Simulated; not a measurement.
# Ru3U, r2SCAN with spin-orbit coupling: a self-consistent calculation at fixed positions

Program: an electronic-structure code (development build), plane waves with its own PAW datasets. The cell matches entry 1527902 of the Crystallography Open Database, at 1.044 times its volume per atom.

## Input

Lengths are in Å, energies in eV and positions fractional. Keys for the starting density, mixing and convergence are left out.

```yaml
crystal:
  lattice:
    - [4.035002, 0.0, 0.0]
    - [0.0, 4.035002, 0.0]
    - [0.0, 0.0, 4.035002]
  atoms:
    - { symbol: Ru, position: [0.0, 0.5, 0.5], spin: 2, spin_axis: [0.0, 0.0, 1.0] }
    - { symbol: Ru, position: [0.5, 0.0, 0.5], spin: 2, spin_axis: [0.0, 0.0, 1.0] }
    - { symbol: Ru, position: [0.5, 0.5, 0.0], spin: 2, spin_axis: [0.0, 0.0, 1.0] }
    - { symbol: U, position: [0.0, 0.0, 0.0], spin: 2, spin_axis: [0.0, 0.0, 1.0] }
kpoints:
  mp_grid: { grid: [5, 5, 5], shift: [0.0, 0.0, 0.0] }
magnetization:
  noncollinear: true
  spin_orbit: true
scf:
  occupations: { method: fermi_dirac }
hamiltonian:
  pseudopotentials: { kind: paw_fr }
  xc: r2scan
basis:
  ecutwfc: 500
```

## Result

- Free energy: -31723.6883 eV per cell, -7930.9221 eV per atom (its zero depends on the PAW datasets)
- Energy extrapolated to zero smearing: -31723.6313 eV per cell
- Valence electrons: 62
- k-points at the start of the run: 18
- Spin: spinor wavefunctions, with every site's spin moment under 0.01 μB

Electrons near each atom are the smooth valence density's integral over a sphere (radii in Å: Ru 1.40, U 1.40). The spheres may overlap, only waves up to 11 Å⁻¹ are summed, and the values aren't ionic charges.

| Atom | Electrons |
|---|---|
| Ru 1 | 15.29 |
| Ru 2 | 15.29 |
| Ru 3 | 15.29 |
| U 4 | 11.13 |

Long-wave Fourier components of the smooth valence density, as the integral over the cell of the density times exp(-iG·r), in electrons:

| h k l | d, Å | Re | Im |
|---|---|---|---|
| 0 0 1 | 4.035 | -3.90 | 0.00 |
| 0 1 0 | 4.035 | -3.90 | 0.00 |
| 1 0 0 | 4.035 | -3.90 | 0.00 |
| 0 1 1 | 2.853 | -4.30 | 0.00 |
| 0 1 -1 | 2.853 | -4.30 | 0.00 |
| 1 0 1 | 2.853 | -4.30 | 0.00 |
| 1 0 -1 | 2.853 | -4.30 | 0.00 |
| 1 1 0 | 2.853 | -4.30 | 0.00 |
| 1 -1 0 | 2.853 | -4.30 | 0.00 |
| 1 1 1 | 2.330 | 24.8 | 0.00 |
| 1 1 -1 | 2.330 | 24.8 | 0.00 |
| 1 -1 1 | 2.330 | 24.8 | 0.00 |
| 1 -1 -1 | 2.330 | 24.8 | 0.00 |
| 0 0 2 | 2.018 | 19.4 | 0.00 |

This state isn't known to be the ground state. An open f shell has many self-consistent states, and a run often ends in a higher one.
